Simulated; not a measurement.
# Br4Be2, r2SCAN: a self-consistent calculation at fixed positions

Program: an electronic-structure code (development build), plane waves with its own PAW datasets. The cell is strained, with displaced atoms. It was generated, and needn't be a real material.

## Input

Lengths are in Å, energies in eV and positions fractional. Keys for the starting density, mixing and convergence are left out.

```yaml
crystal:
  lattice:
    - [0.112024, -0.035204, 5.533194]
    - [5.542893, -0.010692, 0.112549]
    - [2.705446, 5.31, -2.743364]
  atoms:
    - { symbol: Br, position: [0.107207, 0.102825, 0.263817] }
    - { symbol: Br, position: [0.925887, 0.88255, 0.80762] }
    - { symbol: Br, position: [0.406048, 0.316385, 0.797063] }
    - { symbol: Br, position: [0.596402, 0.651862, 0.248827] }
    - { symbol: Be, position: [0.278142, 0.013585, 0.014945] }
    - { symbol: Be, position: [0.706772, 0.02688, 0.975031] }
kpoints:
  mp_grid: { grid: [4, 4, 4], shift: [0.0, 0.0, 0.5] }
magnetization:
  spin_polarized: false
scf:
  occupations: { method: fermi_dirac }
  lower_state_search: "off"
hamiltonian:
  pseudopotentials: { kind: paw }
  xc: r2scan
basis:
  ecutwfc: 500
```

## Result

- Free energy: -11363.9188 eV per cell, -1893.9865 eV per atom (its zero depends on the PAW datasets)
- Energy extrapolated to zero smearing: -11363.9188 eV per cell
- Valence electrons: 32
- k-points at the start of the run: 32
- Spin: not polarised

Electrons near each atom are the smooth valence density's integral over a sphere (radii in Å: Br 1.40, Be 1.31). The spheres may overlap, only waves up to 11 Å⁻¹ are summed, and the values aren't ionic charges.

| Atom | Electrons |
|---|---|
| Br 1 | 6.11 |
| Br 2 | 6.18 |
| Br 3 | 6.35 |
| Br 4 | 6.17 |
| Be 5 | 2.21 |
| Be 6 | 2.34 |

Long-wave Fourier components of the smooth valence density, as its integral over the cell times exp(-iG·r), in electrons:

| h k l | d, Å | Re | Im |
|---|---|---|---|
| 0 0 1 | 5.297 | 5.40 | -0.66 |
| 1 0 -1 | 4.927 | -0.44 | -0.16 |
| 0 1 0 | 4.916 | 5.08 | -0.37 |
| 0 1 1 | 4.902 | 4.82 | 0.42 |
| 1 0 0 | 4.877 | -0.30 | -0.82 |
| 1 1 0 | 3.995 | 1.59 | -0.24 |
| 1 -1 -1 | 3.837 | -2.61 | -0.09 |
| 1 1 -1 | 3.208 | 12.3 | 2.51 |
| 1 1 1 | 3.172 | -12.1 | 1.93 |
| 1 -1 -2 | 3.117 | -11.9 | -2.90 |
| 1 -1 0 | 3.098 | 11.0 | -1.55 |
| 1 0 -2 | 2.993 | -0.17 | -0.26 |
| 0 1 -1 | 2.982 | -0.42 | -0.46 |
| 0 1 2 | 2.973 | 0.12 | 1.29 |

This state isn't known to be the ground state.
